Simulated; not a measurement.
# BaSb2O6, a composed functional: a self-consistent calculation at fixed positions

Program: an electronic-structure code (development build), plane waves with its own PAW datasets. The cell is strained, with displaced atoms. It was generated, and needn't be a real material.

## Input

Lengths are in Å, energies in eV and positions fractional. Keys for the starting density, mixing and convergence are left out.

```yaml
crystal:
  lattice:
    - [2.65408, 4.630045, 0.0537]
    - [-2.683109, 4.646805, 0.143226]
    - [-0.097234, 0.123483, 5.620549]
  atoms:
    - { symbol: Ba, position: [0.993903, 0.002016, 0.998599] }
    - { symbol: Sb, position: [0.328431, 0.332983, 0.49806] }
    - { symbol: Sb, position: [0.660014, 0.686097, 0.490157] }
    - { symbol: O, position: [0.393341, 0.611121, 0.309866] }
    - { symbol: O, position: [0.991024, 0.388291, 0.321671] }
    - { symbol: O, position: [0.617775, 0.997865, 0.328445] }
    - { symbol: O, position: [0.988229, 0.625594, 0.690497] }
    - { symbol: O, position: [0.636925, 0.37529, 0.687175] }
    - { symbol: O, position: [0.376224, 0.015734, 0.684748] }
kpoints:
  mp_grid: { grid: [4, 4, 3], shift: [0.5, 0.0, 0.0] }
magnetization:
  spin_polarized: false
scf:
  occupations: { method: gaussian, width: 0.0722 }
  lower_state_search: "off"
hamiltonian:
  pseudopotentials: { kind: paw }
  xc: { exchange: { slater: 0.47, pbe: 0.53 }, correlation: pbesol }
basis:
  ecutwfc: 420
```

## Result

- Free energy: -22001.0718 eV per cell, -2444.5635 eV per atom (its zero depends on the PAW datasets)
- Energy extrapolated to zero smearing: -22001.0718 eV per cell
- Valence electrons: 76
- k-points at the start of the run: 24
- Spin: not polarised

Electrons near each atom are the smooth valence density's integral over a sphere (radii in Å: Ba 1.40, Sb 1.40, O 0.95). The spheres may overlap, only waves up to 11 Å⁻¹ are summed, and the values aren't ionic charges.

| Atom | Electrons |
|---|---|
| Ba 1 | 7.34 |
| Sb 2 | 14.19 |
| Sb 3 | 14.45 |
| O 4 | 5.77 |
| O 5 | 5.77 |
| O 6 | 5.91 |
| O 7 | 5.72 |
| O 8 | 5.70 |
| O 9 | 5.81 |

Long-wave Fourier components of the smooth valence density, as the integral over the cell of the density times exp(-iG·r), in electrons:

| h k l | d, Å | Re | Im |
|---|---|---|---|
| 0 0 1 | 5.614 | -31.1 | -0.43 |
| 1 1 0 | 4.635 | -11.8 | -0.10 |
| 0 1 0 | 4.634 | -9.16 | 0.06 |
| 1 0 0 | 4.614 | -10.1 | 1.14 |
| 0 1 1 | 3.667 | 15.9 | 0.83 |
| 1 1 1 | 3.652 | 17.6 | -0.10 |
| 1 0 -1 | 3.578 | 16.2 | -1.39 |
| 1 0 1 | 3.551 | 16.3 | 0.94 |
| 1 1 -1 | 3.501 | 18.0 | 0.15 |
| 0 1 -1 | 3.488 | 13.3 | -1.02 |
| 0 0 2 | 2.807 | 2.26 | 2.04 |
| 1 2 0 | 2.680 | 6.20 | -0.76 |
| 2 1 0 | 2.668 | 7.46 | 0.66 |
| 1 -1 0 | 2.667 | 7.22 | 0.59 |

This state isn't known to be the ground state.
